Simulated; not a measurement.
# Cs2S2F2, r2SCAN: a self-consistent calculation at fixed positions

Program: an electronic-structure code (development build), plane waves with its own PAW datasets. The cell is a known structure type with other elements put in, at an estimated volume. It was generated, and needn't be a real material.

## Input

Lengths are in Å, energies in eV and positions fractional. Keys for the starting density, mixing and convergence are left out.

```yaml
crystal:
  lattice:
    - [4.338227, 0.0, 0.0]
    - [0.0, 4.338227, 0.0]
    - [0.0, 0.0, 7.514064]
  atoms:
    - { symbol: Cs, position: [0.25, 0.25, 0.23005] }
    - { symbol: Cs, position: [0.75, 0.75, 0.76995] }
    - { symbol: S, position: [0.25, 0.25, 0.6504] }
    - { symbol: S, position: [0.75, 0.75, 0.3496] }
    - { symbol: F, position: [0.75, 0.25, 0.0] }
    - { symbol: F, position: [0.25, 0.75, 0.0] }
kpoints:
  mp_grid: { grid: [4, 4, 3], shift: [0.5, 0.5, 0.0] }
magnetization:
  spin_polarized: false
scf:
  occupations: { method: fermi_dirac }
  lower_state_search: "off"
hamiltonian:
  pseudopotentials: { kind: paw }
  xc: r2scan
basis:
  ecutwfc: 500
```

## Result

- Free energy: -14800.5583 eV per cell, -2466.7597 eV per atom (its zero depends on the PAW datasets)
- Energy extrapolated to zero smearing: -14800.3837 eV per cell
- Valence electrons: 44
- k-points at the start of the run: 6
- Spin: not polarised

Electrons near each atom are the smooth valence density's integral over a sphere (radii in Å: Cs 1.40, S 1.32, F 0.96). The spheres may overlap, only waves up to 11 Å⁻¹ are summed, and the values aren't ionic charges.

| Atom | Electrons |
|---|---|
| Cs 1 | 6.70 |
| Cs 2 | 6.70 |
| S 3 | 4.88 |
| S 4 | 4.88 |
| F 5 | 6.63 |
| F 6 | 6.63 |

Long-wave Fourier components of the smooth valence density, as its integral over the cell times exp(-iG·r), in electrons:

| h k l | d, Å | Re | Im |
|---|---|---|---|
| 0 0 1 | 7.514 | 9.43 | 0.00 |
| 0 0 2 | 3.757 | 1.73 | 0.00 |
| 0 1 1 | 3.757 | -3.03 | 0.00 |
| 0 1 -1 | 3.757 | 3.03 | 0.00 |
| 1 0 1 | 3.757 | -3.03 | 0.00 |
| 1 0 -1 | 3.757 | 3.03 | 0.00 |
| 1 1 0 | 3.068 | -0.22 | 0.00 |
| 1 -1 0 | 3.068 | 0.22 | 0.00 |
| 0 1 2 | 2.840 | -5.56 | 0.00 |
| 0 1 -2 | 2.840 | 5.56 | 0.00 |
| 1 0 2 | 2.840 | -5.56 | 0.00 |
| 1 0 -2 | 2.840 | 5.56 | 0.00 |
| 1 1 1 | 2.840 | 12.8 | 0.00 |
| 1 1 -1 | 2.840 | 12.8 | 0.00 |

This state isn't known to be the ground state.
